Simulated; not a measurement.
# Br6PBi2, r2SCAN: a self-consistent calculation at fixed positions

Program: an electronic-structure code (development build), plane waves with its own PAW datasets. The cell is a known structure type with other elements put in, then strained and with its atoms displaced. It was generated, and needn't be a real material.

## Input

Lengths are in Å, energies in eV and positions fractional. Keys for the starting density, mixing and convergence are left out.

```yaml
crystal:
  lattice:
    - [0.019979, 5.091081, 5.189185]
    - [5.122488, 0.039302, 5.169862]
    - [5.12517, 5.07444, 0.03662]
  atoms:
    - { symbol: Br, position: [0.747503, 0.254823, 0.253761] }
    - { symbol: Br, position: [0.22233, 0.740111, 0.274474] }
    - { symbol: Br, position: [0.228155, 0.767365, 0.786612] }
    - { symbol: Br, position: [0.725656, 0.291296, 0.714925] }
    - { symbol: Br, position: [0.311812, 0.288852, 0.694093] }
    - { symbol: Br, position: [0.739768, 0.702991, 0.303503] }
    - { symbol: P, position: [0.52761, 0.448576, 0.515684] }
    - { symbol: Bi, position: [0.257488, 0.229087, 0.262281] }
    - { symbol: Bi, position: [0.789682, 0.747854, 0.77723] }
kpoints:
  mp_grid: { grid: [3, 3, 3], shift: [0.0, 0.0, 0.0] }
magnetization:
  spin_polarized: false
scf:
  occupations: { method: gaussian, width: 0.0608 }
  lower_state_search: "off"
hamiltonian:
  pseudopotentials: { kind: paw }
  xc: r2scan
basis:
  ecutwfc: 500
```

## Result

- Free energy: -42335.2279 eV per cell, -4703.9142 eV per atom (its zero depends on the PAW datasets)
- Energy extrapolated to zero smearing: -42335.2149 eV per cell
- Valence electrons: 77
- k-points at the start of the run: 14
- Spin: not polarised

Electrons near each atom are the smooth valence density's integral over a sphere (radii in Å: Br 1.40, P 1.39, Bi 1.40). The spheres may overlap, only waves up to 11 Å⁻¹ are summed, and the values aren't ionic charges.

| Atom | Electrons |
|---|---|
| Br 1 | 6.08 |
| Br 2 | 6.02 |
| Br 3 | 5.98 |
| Br 4 | 6.35 |
| Br 5 | 6.46 |
| Br 6 | 6.11 |
| P 7 | 5.46 |
| Bi 8 | 12.51 |
| Bi 9 | 12.50 |

Long-wave Fourier components of the smooth valence density, as its integral over the cell times exp(-iG·r), in electrons:

| h k l | d, Å | Re | Im |
|---|---|---|---|
| 1 1 1 | 5.940 | -9.58 | 0.96 |
| 1 0 0 | 5.909 | -2.83 | 0.57 |
| 0 0 1 | 5.884 | -7.18 | -0.19 |
| 0 1 0 | 5.879 | -6.29 | -0.68 |
| 1 1 0 | 5.161 | -7.81 | 4.22 |
| 0 1 1 | 5.114 | -9.01 | 3.58 |
| 1 0 1 | 5.063 | -8.18 | 1.15 |
| 1 2 1 | 3.639 | 13.1 | 0.73 |
| 2 1 1 | 3.634 | 12.4 | -6.64 |
| 1 0 -1 | 3.627 | 14.5 | -0.07 |
| 1 1 2 | 3.606 | 12.0 | -5.90 |
| 0 1 -1 | 3.595 | 14.5 | 5.70 |
| 1 -1 0 | 3.590 | 12.7 | -9.53 |
| 2 2 1 | 3.118 | 8.70 | -2.77 |

This state isn't known to be the ground state.
